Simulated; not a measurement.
# Cl8, r2SCAN: a self-consistent calculation at fixed positions

Program: an electronic-structure code (development build), plane waves with its own PAW datasets. The cell is strained, with displaced atoms. It was generated, and needn't be a real material.

## Input

Lengths are in Å, energies in eV and positions fractional. Keys for the starting density, mixing and convergence are left out.

```yaml
crystal:
  lattice:
    - [-6.543393, -0.15976, 0.037591]
    - [-0.211477, -8.3326, 0.105907]
    - [-0.026988, -0.057441, 4.460235]
  atoms:
    - { symbol: Cl, position: [0.995351, 0.894906, 0.126996] }
    - { symbol: Cl, position: [0.481533, 0.89413, 0.62643] }
    - { symbol: Cl, position: [0.986265, 0.60304, 0.625949] }
    - { symbol: Cl, position: [0.535049, 0.591609, 0.185532] }
    - { symbol: Cl, position: [0.998687, 0.087134, 0.872638] }
    - { symbol: Cl, position: [0.499548, 0.125991, 0.369482] }
    - { symbol: Cl, position: [0.003186, 0.402543, 0.377357] }
    - { symbol: Cl, position: [0.510556, 0.41765, 0.871704] }
kpoints:
  mp_grid: { grid: [3, 2, 4], shift: [0.5, 0.5, 0.5] }
magnetization:
  spin_polarized: false
scf:
  occupations: { method: gaussian, width: 0.0142 }
  lower_state_search: "off"
hamiltonian:
  pseudopotentials: { kind: paw }
  xc: r2scan
basis:
  ecutwfc: 500
```

## Result

- Free energy: -8668.4519 eV per cell, -1083.5565 eV per atom (its zero depends on the PAW datasets)
- Energy extrapolated to zero smearing: -8668.4519 eV per cell
- Valence electrons: 56
- k-points at the start of the run: 12
- Spin: not polarised

Electrons near each atom are the smooth valence density's integral over a sphere (radii in Å: Cl 1.28). The spheres may overlap, only waves up to 11 Å⁻¹ are summed, and the values aren't ionic charges.

| Atom | Electrons |
|---|---|
| Cl 1 | 6.29 |
| Cl 2 | 6.00 |
| Cl 3 | 6.17 |
| Cl 4 | 6.14 |
| Cl 5 | 6.29 |
| Cl 6 | 5.99 |
| Cl 7 | 6.18 |
| Cl 8 | 6.14 |

Long-wave Fourier components of the smooth valence density, as its integral over the cell times exp(-iG·r), in electrons:

| h k l | d, Å | Re | Im |
|---|---|---|---|
| 0 1 0 | 8.323 | -1.17 | 0.49 |
| 1 0 0 | 6.537 | 0.19 | 1.60 |
| 1 1 0 | 5.269 | 0.73 | -0.97 |
| 1 -1 0 | 5.021 | 1.69 | -2.86 |
| 0 0 1 | 4.459 | -1.55 | -1.01 |
| 0 2 0 | 4.162 | 11.9 | -0.11 |
| 0 1 1 | 3.972 | 1.05 | 1.01 |
| 0 1 -1 | 3.890 | 1.97 | -1.18 |
| 1 0 1 | 3.702 | 1.89 | 1.79 |
| 1 0 -1 | 3.665 | 0.43 | -0.09 |
| 1 2 0 | 3.592 | 2.20 | 1.08 |
| 1 1 1 | 3.446 | 17.1 | 0.77 |
| 1 -2 0 | 3.434 | -0.56 | -0.03 |
| 1 1 -1 | 3.363 | 15.9 | 0.35 |

This state isn't known to be the ground state.
